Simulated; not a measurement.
# RhHf, ωPBEh: a self-consistent calculation at fixed positions

Program: an electronic-structure code (development build), plane waves with its own PAW datasets. The cell is a known structure type with other elements put in, at an estimated volume. It was generated, and needn't be a real material.

## Input

Lengths are in Å, energies in eV and positions fractional. Keys for the starting density, mixing and convergence are left out.

```yaml
crystal:
  lattice:
    - [3.054147, 0.0, 0.0]
    - [0.0, 3.054147, 0.0]
    - [0.0, 0.0, 3.054147]
  atoms:
    - { symbol: Rh, position: [0.0, 0.0, 0.0] }
    - { symbol: Hf, position: [0.5, 0.5, 0.5] }
kpoints:
  mp_grid: { grid: [4, 4, 4], shift: [0, 0, 0] }
magnetization:
  spin_polarized: false
scf:
  occupations: { method: fermi_dirac }
hamiltonian:
  pseudopotentials: { kind: paw }
  xc: wpbeh
basis:
  ecutwfc: 420
```

## Result

The hybrid ran on the mesh above. Its free energy and density were then corrected to a 6×6×6 mesh, by adding the change that a PBE run showed between the two meshes.

- Free energy: -22115.7598 eV per cell, -11057.8799 eV per atom (its zero depends on the PAW datasets)
- Valence electrons: 43
- k-points at the start of the run: 10
- Spin: not polarised

Electrons near each atom are the smooth valence density's integral over a sphere (radii in Å: Rh 1.40, Hf 1.40). The spheres may overlap, only waves up to 11 Å⁻¹ are summed, and the values aren't ionic charges.

| Atom | Electrons |
|---|---|
| Rh 1 | 16.96 |
| Hf 2 | 24.52 |

Long-wave Fourier components of the smooth valence density, as its integral over the cell times exp(-iG·r), in electrons:

| h k l | d, Å | Re | Im |
|---|---|---|---|
| 0 0 1 | 3.054 | -6.67 | 0.00 |
| 0 1 0 | 3.054 | -6.67 | 0.00 |
| 1 0 0 | 3.054 | -6.67 | 0.00 |
| 0 1 1 | 2.160 | 20.6 | 0.00 |
| 0 1 -1 | 2.160 | 20.6 | 0.00 |
| 1 0 1 | 2.160 | 20.6 | 0.00 |
| 1 0 -1 | 2.160 | 20.6 | 0.00 |
| 1 1 0 | 2.160 | 20.6 | 0.00 |
| 1 -1 0 | 2.160 | 20.6 | 0.00 |
| 1 1 1 | 1.763 | -5.02 | 0.00 |
| 1 1 -1 | 1.763 | -5.02 | 0.00 |
| 1 -1 1 | 1.763 | -5.02 | 0.00 |
| 1 -1 -1 | 1.763 | -5.02 | 0.00 |
| 0 0 2 | 1.527 | 12.0 | 0.00 |

This state isn't known to be the ground state.
